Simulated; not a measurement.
# Se2Na2Mg2, revPBE: a self-consistent calculation at fixed positions

Program: an electronic-structure code (development build), plane waves with its own PAW datasets. The cell is a known structure type with other elements put in, then strained and with its atoms displaced. It was generated, and needn't be a real material.

## Input

Lengths are in Å, energies in eV and positions fractional. Keys for the starting density, mixing and convergence are left out.

```yaml
crystal:
  lattice:
    - [4.364086, 0.041077, 0.04494]
    - [0.041077, 4.195759, 0.031778]
    - [0.074755, 0.05286, 7.05627]
  atoms:
    - { symbol: Se, position: [0.217622, 0.216186, 0.694056] }
    - { symbol: Se, position: [0.778494, 0.743907, 0.305328] }
    - { symbol: Na, position: [0.220992, 0.250112, 0.134996] }
    - { symbol: Na, position: [0.710864, 0.753422, 0.84987] }
    - { symbol: Mg, position: [0.771915, 0.20954, 0.514421] }
    - { symbol: Mg, position: [0.247893, 0.775379, 0.457915] }
kpoints:
  mp_grid: { grid: [4, 4, 3], shift: [0.0, 0.5, 0.5] }
magnetization:
  spin_polarized: false
scf:
  occupations: { method: fermi_dirac }
  lower_state_search: "off"
hamiltonian:
  pseudopotentials: { kind: paw }
  xc: revpbe
basis:
  ecutwfc: 420
```

## Result

- Free energy: -17777.3672 eV per cell, -2962.8945 eV per atom (its zero depends on the PAW datasets)
- Energy extrapolated to zero smearing: -17777.3245 eV per cell
- Valence electrons: 70
- k-points at the start of the run: 24
- Spin: not polarised

Electrons near each atom are the smooth valence density's integral over a sphere (radii in Å: Se 1.40, Na 1.40, Mg 1.40). The spheres may overlap, only waves up to 11 Å⁻¹ are summed, and the values aren't ionic charges.

| Atom | Electrons |
|---|---|
| Se 1 | 15.20 |
| Se 2 | 15.26 |
| Na 3 | 8.31 |
| Na 4 | 8.28 |
| Mg 5 | 9.30 |
| Mg 6 | 9.31 |

Long-wave Fourier components of the smooth valence density, as its integral over the cell times exp(-iG·r), in electrons:

| h k l | d, Å | Re | Im |
|---|---|---|---|
| 0 0 1 | 7.054 | -17.7 | -1.10 |
| 1 0 0 | 4.363 | 5.79 | -0.16 |
| 0 1 0 | 4.195 | 5.75 | 0.39 |
| 1 0 1 | 3.745 | 6.12 | -2.76 |
| 1 0 -1 | 3.677 | -11.9 | 1.32 |
| 0 1 1 | 3.629 | 10.4 | 2.35 |
| 0 1 -1 | 3.582 | -17.8 | -3.31 |
| 0 0 2 | 3.527 | -7.48 | 2.13 |
| 1 1 0 | 3.053 | -20.1 | -5.83 |
| 1 -1 0 | 2.996 | 21.1 | 1.97 |
| 1 1 1 | 2.828 | -9.04 | -1.19 |
| 1 1 -1 | 2.776 | -19.6 | 0.23 |
| 1 0 2 | 2.771 | -22.2 | -3.39 |
| 1 -1 1 | 2.761 | 10.4 | 2.74 |

This state isn't known to be the ground state.
